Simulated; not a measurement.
# O6NbYBa2, PBE: a self-consistent calculation at fixed positions

Program: an electronic-structure code (development build), plane waves with its own PAW datasets. The cell is a known structure type with other elements put in, at an estimated volume. It was generated, and needn't be a real material.

## Input

Lengths are in Å, energies in eV and positions fractional. Keys for the starting density, mixing and convergence are left out.

```yaml
crystal:
  lattice:
    - [2.976727, 2.976287, 4.203933]
    - [2.976727, -2.976287, 4.203933]
    - [3.027797, 2.976287, -4.203933]
  atoms:
    - { symbol: O, position: [0.28, 0.582, 0.302] }
    - { symbol: O, position: [0.72, 0.418, 0.698] }
    - { symbol: Nb, position: [0.5, 0.5, 0.0] }
    - { symbol: "Y", position: [0.0, 0.5, 0.5] }
    - { symbol: Ba, position: [0.7516, 0.9953, 0.2437] }
    - { symbol: Ba, position: [0.2484, 0.0047, 0.7563] }
    - { symbol: O, position: [0.271, 0.963, 0.192] }
    - { symbol: O, position: [0.229, 0.537, 0.808] }
    - { symbol: O, position: [0.729, 0.037, 0.808] }
    - { symbol: O, position: [0.771, 0.463, 0.192] }
kpoints:
  mp_grid: { grid: [4, 4, 4], shift: [0.5, 0.5, 0.0] }
magnetization:
  spin_polarized: false
scf:
  occupations: { method: fermi_dirac }
  lower_state_search: "off"
hamiltonian:
  pseudopotentials: { kind: paw }
  xc: pbe
basis:
  ecutwfc: 420
```

## Result

- Free energy: -23719.6879 eV per cell, -2371.9688 eV per atom (its zero depends on the PAW datasets)
- Energy extrapolated to zero smearing: -23719.6879 eV per cell
- Valence electrons: 80
- k-points at the start of the run: 20
- Spin: not polarised

Electrons near each atom are the smooth valence density's integral over a sphere (radii in Å: O 0.95, Nb 1.40, Y 1.40, Ba 1.40). The spheres may overlap, only waves up to 11 Å⁻¹ are summed, and the values aren't ionic charges.

| Atom | Electrons |
|---|---|
| O 1 | 5.75 |
| O 2 | 5.75 |
| Nb 3 | 12.39 |
| Y 4 | 8.98 |
| Ba 5 | 7.41 |
| Ba 6 | 7.41 |
| O 7 | 5.73 |
| O 8 | 5.73 |
| O 9 | 5.73 |
| O 10 | 5.73 |

Long-wave Fourier components of the smooth valence density, as the integral over the cell of the density times exp(-iG·r), in electrons:

| h k l | d, Å | Re | Im |
|---|---|---|---|
| 0 0 1 | 4.900 | 6.63 | 0.00 |
| 1 1 0 | 4.872 | 10.9 | 0.00 |
| 1 0 0 | 4.858 | -3.70 | 0.00 |
| 0 1 -1 | 4.858 | -3.70 | 0.00 |
| 0 1 0 | 4.227 | -14.1 | 0.00 |
| 1 0 1 | 4.227 | -14.1 | 0.00 |
| 1 1 -1 | 4.204 | 15.5 | 0.00 |
| 1 1 1 | 3.002 | 7.08 | 0.00 |
| 1 0 -1 | 2.987 | -9.67 | 0.00 |
| 0 1 -2 | 2.987 | -9.67 | 0.00 |
| 1 -1 1 | 2.976 | 9.50 | 0.00 |
| 2 1 0 | 2.974 | -12.9 | 0.00 |
| 1 2 -1 | 2.974 | -12.9 | 0.00 |
| 1 0 2 | 2.558 | 5.22 | 0.00 |

This state isn't known to be the ground state.
